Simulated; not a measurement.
# SeRb2Cl6, revPBE: a self-consistent calculation at fixed positions

Program: an electronic-structure code (development build), plane waves with its own PAW datasets. The cell is disordered. It was generated, and needn't be a real material.

## Input

Lengths are in Å, energies in eV and positions fractional. Keys for the starting density, mixing and convergence are left out.

```yaml
crystal:
  lattice:
    - [6.231098, 0.54616, 0.55078]
    - [0.45269, 6.477722, 0.911435]
    - [-0.231431, -0.091136, 6.597438]
  atoms:
    - { symbol: Se, position: [0.329807, 0.889271, 0.225043] }
    - { symbol: Rb, position: [0.860663, 0.666504, 0.350179] }
    - { symbol: Rb, position: [0.420649, 0.266898, 0.537857] }
    - { symbol: Cl, position: [0.047709, 0.928919, 0.918827] }
    - { symbol: Cl, position: [0.950205, 0.128922, 0.464683] }
    - { symbol: Cl, position: [0.679011, 0.844308, 0.823389] }
    - { symbol: Cl, position: [0.010234, 0.488219, 0.868471] }
    - { symbol: Cl, position: [0.301359, 0.769935, 0.6351] }
    - { symbol: Cl, position: [0.556707, 0.507744, 0.00667] }
kpoints:
  mp_grid: { grid: [3, 3, 3], shift: [0.0, 0.5, 0.5] }
magnetization:
  spin_polarized: false
scf:
  occupations: { method: fermi_dirac, width: 0.0102 }
  lower_state_search: "off"
hamiltonian:
  pseudopotentials: { kind: paw }
  xc: revpbe
basis:
  ecutwfc: 420
```

## Result

- Free energy: -18513.5998 eV per cell, -2057.0666 eV per atom (its zero depends on the PAW datasets)
- Energy extrapolated to zero smearing: -18513.5974 eV per cell
- Valence electrons: 76
- k-points at the start of the run: 14
- Spin: not polarised

Electrons near each atom are the smooth valence density's integral over a sphere (radii in Å: Se 1.40, Rb 1.40, Cl 1.28). The spheres may overlap, only waves up to 11 Å⁻¹ are summed, and the values aren't ionic charges.

| Atom | Electrons |
|---|---|
| Se 1 | 14.51 |
| Rb 2 | 7.46 |
| Rb 3 | 7.46 |
| Cl 4 | 6.01 |
| Cl 5 | 6.14 |
| Cl 6 | 6.04 |
| Cl 7 | 6.06 |
| Cl 8 | 6.06 |
| Cl 9 | 6.04 |

Long-wave Fourier components of the smooth valence density, as the integral over the cell of the density times exp(-iG·r), in electrons:

| h k l | d, Å | Re | Im |
|---|---|---|---|
| 0 0 1 | 6.549 | -0.88 | -2.67 |
| 0 1 0 | 6.422 | 8.28 | 17.2 |
| 1 0 0 | 6.188 | -1.10 | -8.92 |
| 0 1 1 | 4.877 | 1.20 | 1.66 |
| 1 1 0 | 4.867 | 3.04 | -11.8 |
| 1 0 1 | 4.571 | -5.86 | 6.21 |
| 1 0 -1 | 4.428 | 6.00 | -1.70 |
| 0 1 -1 | 4.340 | -8.05 | 14.7 |
| 1 1 1 | 4.136 | -10.9 | -6.88 |
| 1 -1 0 | 4.135 | -3.49 | -9.08 |
| 1 1 -1 | 3.711 | 13.8 | -2.66 |
| 1 -1 -1 | 3.583 | 9.63 | -6.80 |
| 1 -1 1 | 3.415 | -8.83 | 6.76 |
| 0 0 2 | 3.274 | -1.73 | 6.34 |

This state isn't known to be the ground state.
